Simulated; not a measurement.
# Li8O16W4, r2SCAN: a self-consistent calculation at fixed positions

Program: an electronic-structure code (development build), plane waves with its own PAW datasets. The cell is a slab in vacuum. It was generated, and needn't be a real material.

## Input

Lengths are in Å, energies in eV and positions fractional. Keys for the starting density, mixing and convergence are left out.

```yaml
crystal:
  lattice:
    - [7.505243, 0.0, 0.0]
    - [1.299801, 7.210643, 0.0]
    - [0.0, 0.0, 15.910496]
  atoms:
    - { symbol: Li, position: [0.894568, 0.245375, 0.120547] }
    - { symbol: Li, position: [0.535282, 0.874014, 0.277697] }
    - { symbol: Li, position: [0.206768, 0.854676, 0.135699] }
    - { symbol: Li, position: [0.835954, 0.49455, 0.30155] }
    - { symbol: Li, position: [0.463178, 0.130995, 0.14252] }
    - { symbol: Li, position: [0.089484, 0.75662, 0.30809] }
    - { symbol: Li, position: [0.150221, 0.516831, 0.12783] }
    - { symbol: Li, position: [0.782801, 0.13909, 0.295318] }
    - { symbol: O, position: [0.308817, 0.593985, 0.073902] }
    - { symbol: O, position: [0.930439, 0.208267, 0.236997] }
    - { symbol: O, position: [0.688501, 0.412992, 0.035636] }
    - { symbol: O, position: [0.323217, 0.031988, 0.190548] }
    - { symbol: O, position: [0.430644, 0.155223, 0.035122] }
    - { symbol: O, position: [0.071934, 0.793179, 0.19178] }
    - { symbol: O, position: [0.049819, 0.34277, 0.07241] }
    - { symbol: O, position: [0.685157, 0.98171, 0.240829] }
    - { symbol: O, position: [0.942464, 0.707057, 0.0368] }
    - { symbol: O, position: [0.554698, 0.34152, 0.202478] }
    - { symbol: O, position: [0.569713, 0.801411, 0.100762] }
    - { symbol: O, position: [0.195958, 0.427605, 0.258937] }
    - { symbol: O, position: [0.809934, 0.036556, 0.06583] }
    - { symbol: O, position: [0.432873, 0.657032, 0.230552] }
    - { symbol: O, position: [0.165058, 0.949468, 0.011353] }
    - { symbol: O, position: [0.791361, 0.575907, 0.173982] }
    - { symbol: W, position: [0.555305, 0.542067, 0.117715] }
    - { symbol: W, position: [0.166268, 0.182574, 0.281538] }
    - { symbol: W, position: [0.812093, 0.832701, 0.148189] }
    - { symbol: W, position: [0.43441, 0.458281, 0.313892] }
kpoints:
  mp_grid: { grid: [3, 3, 1], shift: [0.5, 0.5, 0.0] }
magnetization:
  spin_polarized: false
scf:
  occupations: { method: fermi_dirac, width: 0.0211 }
  lower_state_search: "off"
hamiltonian:
  pseudopotentials: { kind: paw }
  xc: r2scan
basis:
  ecutwfc: 500
```

## Result

- Free energy: -52306.0354 eV per cell, -1868.0727 eV per atom (its zero depends on the PAW datasets)
- Energy extrapolated to zero smearing: -52306.0199 eV per cell
- Valence electrons: 176
- k-points at the start of the run: 5
- Spin: not polarised

Electrons near each atom are the smooth valence density's integral over a sphere (radii in Å: Li 1.40, O 0.95, W 1.40). The spheres may overlap, only waves up to 11 Å⁻¹ are summed, and the values aren't ionic charges.

| Atom | Electrons |
|---|---|
| Li 1 | 4.28 |
| Li 2 | 4.10 |
| Li 3 | 5.13 |
| Li 4 | 2.52 |
| Li 5 | 5.01 |
| Li 6 | 2.80 |
| Li 7 | 4.34 |
| Li 8 | 4.75 |
| O 9 | 5.63 |
| O 10 | 5.74 |
| O 11 | 5.60 |
| O 12 | 5.62 |
| O 13 | 5.19 |
| O 14 | 5.77 |
| O 15 | 5.34 |
| O 16 | 5.79 |
| O 17 | 5.30 |
| O 18 | 5.69 |
| O 19 | 5.73 |
| O 20 | 5.73 |
| O 21 | 5.48 |
| O 22 | 5.70 |
| O 23 | 5.09 |
| O 24 | 5.79 |
| W 25 | 13.19 |
| W 26 | 12.58 |
| W 27 | 12.71 |
| W 28 | 12.30 |

Long-wave Fourier components of the smooth valence density, as its integral over the cell times exp(-iG·r), in electrons:

| h k l | d, Å | Re | Im |
|---|---|---|---|
| 0 0 1 | 15.911 | 69.6 | -126 |
| 0 0 2 | 7.955 | -37.7 | -61.0 |
| 1 0 0 | 7.386 | -9.23 | 0.54 |
| 0 1 0 | 7.211 | -10.8 | 1.10 |
| 1 0 1 | 6.699 | -1.66 | 19.8 |
| 1 0 -1 | 6.699 | 0.80 | 2.62 |
| 0 1 1 | 6.568 | -1.22 | 21.9 |
| 0 1 -1 | 6.568 | 1.92 | 3.41 |
| 1 1 0 | 5.689 | 8.11 | 1.66 |
| 1 0 2 | 5.413 | 22.8 | 9.75 |
| 1 0 -2 | 5.413 | -13.9 | 4.26 |
| 1 1 1 | 5.357 | 3.13 | -4.89 |
| 1 1 -1 | 5.357 | 0.44 | 3.56 |
| 0 1 2 | 5.343 | 22.3 | 8.24 |

This state isn't known to be the ground state.
